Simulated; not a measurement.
# ErNa, PBE +U: a self-consistent calculation at fixed positions

Program: an electronic-structure code (development build), plane waves with its own PAW datasets. The cell is a known structure type with other elements put in, at an estimated volume. It was generated, and needn't be a real material.

## Input

Lengths are in Å, energies in eV and positions fractional. Keys for the starting density, mixing and convergence are left out.

```yaml
crystal:
  lattice:
    - [0.0, 2.692291, 2.692291]
    - [2.692291, 0.0, 2.692291]
    - [2.692291, 2.692291, 0.0]
  atoms:
    - { symbol: Er, position: [0.0, 0.0, 0.0] }
    - { symbol: Na, position: [0.5, 0.5, 0.5] }
kpoints:
  mp_grid: { grid: [6, 6, 6], shift: [0.0, 0.0, 0.0] }
magnetization:
  spin_polarized: false
scf:
  occupations: { method: fermi_dirac }
hamiltonian:
  pseudopotentials: { kind: paw }
  xc: pbe
  hubbard:
    projectors: all-electron-ortho-atomic
    sites: [{ species: Er, l: f, u_eff: 4.83 }]
basis:
  ecutwfc: 420
```

## Result

- Free energy: -13567.9573 eV per cell, -6783.9787 eV per atom (its zero depends on the PAW datasets)
- Energy extrapolated to zero smearing: -13567.9199 eV per cell
- Valence electrons: 31
- k-points at the start of the run: 16
- Spin: not polarised

Electrons near each atom are the smooth valence density's integral over a sphere (radii in Å: Er 1.40, Na 1.40). The spheres may overlap, only waves up to 11 Å⁻¹ are summed, and the values aren't ionic charges.

| Atom | Electrons |
|---|---|
| Er 1 | 20.29 |
| Na 2 | 8.80 |

Eigenvalues of the Hubbard occupation matrices (for one spin):

- Er 1 4f: 0.00 0.99 0.99 0.99 1.00 1.00 1.00

Long-wave Fourier components of the smooth valence density, as its integral over the cell times exp(-iG·r), in electrons:

| h k l | d, Å | Re | Im |
|---|---|---|---|
| 0 0 1 | 3.109 | 8.27 | 0.00 |
| 0 1 0 | 3.109 | 8.27 | 0.00 |
| 1 0 0 | 3.109 | 8.27 | 0.00 |
| 1 1 1 | 3.109 | 8.27 | 0.00 |
| 0 1 1 | 2.692 | 19.8 | 0.00 |
| 1 0 1 | 2.692 | 19.8 | 0.00 |
| 1 1 0 | 2.692 | 19.8 | 0.00 |
| 0 1 -1 | 1.904 | 14.9 | 0.00 |
| 1 0 -1 | 1.904 | 14.9 | 0.00 |
| 1 1 2 | 1.904 | 14.9 | 0.00 |
| 1 2 1 | 1.904 | 14.9 | 0.00 |
| 1 -1 0 | 1.904 | 14.9 | 0.00 |
| 2 1 1 | 1.904 | 14.9 | 0.00 |
| 0 1 2 | 1.623 | 3.37 | 0.00 |

This state isn't known to be the ground state.
